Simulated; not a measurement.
# Si4Cu4Nb5, PBE: a self-consistent calculation at fixed positions

Program: an electronic-structure code (development build), plane waves with its own PAW datasets. The cell matches entry 1537323 of the Crystallography Open Database, at 1.003 times its volume per atom.

## Input

Lengths are in Å, energies in eV and positions fractional. Keys for the starting density, mixing and convergence are left out.

```yaml
crystal:
  lattice:
    - [0.0, 0.0, 3.604055]
    - [5.100573, -5.100573, 1.802028]
    - [5.100573, 5.100573, -1.802028]
  atoms:
    - { symbol: Si, position: [0.2481, 0.1923, 0.6885] }
    - { symbol: Si, position: [0.4404, 0.3115, 0.1923] }
    - { symbol: Si, position: [0.7519, 0.8077, 0.3115] }
    - { symbol: Si, position: [0.5596, 0.6885, 0.8077] }
    - { symbol: Cu, position: [0.39695, 0.68469, 0.47859] }
    - { symbol: Cu, position: [0.08164, 0.52141, 0.68469] }
    - { symbol: Cu, position: [0.60305, 0.31531, 0.52141] }
    - { symbol: Cu, position: [0.91836, 0.47859, 0.31531] }
    - { symbol: Nb, position: [0.12863, 0.06713, 0.32439] }
    - { symbol: Nb, position: [0.19576, 0.67561, 0.06713] }
    - { symbol: Nb, position: [0.87137, 0.93287, 0.67561] }
    - { symbol: Nb, position: [0.80424, 0.32439, 0.93287] }
    - { symbol: Nb, position: [0.5, 0.0, 0.0] }
kpoints:
  mp_grid: { grid: [5, 3, 3], shift: [0.5, 0.5, 0.5] }
magnetization:
  spin_polarized: false
scf:
  occupations: { method: fermi_dirac }
  lower_state_search: "off"
hamiltonian:
  pseudopotentials: { kind: paw }
  xc: pbe
basis:
  ecutwfc: 420
```

## Result

- Free energy: -51811.9862 eV per cell, -3985.5374 eV per atom (its zero depends on the PAW datasets)
- Energy extrapolated to zero smearing: -51811.9032 eV per cell
- Valence electrons: 157
- k-points at the start of the run: 23
- Spin: not polarised

Electrons near each atom are the smooth valence density's integral over a sphere (radii in Å: Si 1.40, Cu 1.40, Nb 1.40). The spheres may overlap, only waves up to 11 Å⁻¹ are summed, and the values aren't ionic charges.

| Atom | Electrons |
|---|---|
| Si 1 | 3.92 |
| Si 2 | 3.91 |
| Si 3 | 3.92 |
| Si 4 | 3.91 |
| Cu 5 | 19.01 |
| Cu 6 | 19.01 |
| Cu 7 | 19.01 |
| Cu 8 | 19.01 |
| Nb 9 | 11.37 |
| Nb 10 | 11.37 |
| Nb 11 | 11.37 |
| Nb 12 | 11.37 |
| Nb 13 | 11.46 |

Long-wave Fourier components of the smooth valence density, as its integral over the cell times exp(-iG·r), in electrons:

| h k l | d, Å | Re | Im |
|---|---|---|---|
| 0 0 1 | 7.213 | -28.2 | 0.00 |
| 0 1 0 | 7.213 | -28.1 | 0.00 |
| 0 1 1 | 5.101 | 19.2 | 0.00 |
| 0 1 -1 | 5.101 | 19.2 | 0.00 |
| 0 0 2 | 3.607 | 13.3 | 0.00 |
| 0 2 0 | 3.607 | 13.3 | 0.00 |
| 1 0 0 | 3.398 | 7.59 | 0.00 |
| 1 0 -1 | 3.398 | 7.59 | 0.00 |
| 1 1 0 | 3.398 | 7.59 | 0.00 |
| 1 1 -1 | 3.398 | 7.59 | 0.00 |
| 0 1 -2 | 3.226 | -2.97 | 0.00 |
| 0 2 -1 | 3.226 | 10.6 | 0.00 |
| 0 1 2 | 3.226 | 10.6 | 0.00 |
| 0 2 1 | 3.226 | -2.97 | 0.00 |

This state isn't known to be the ground state.
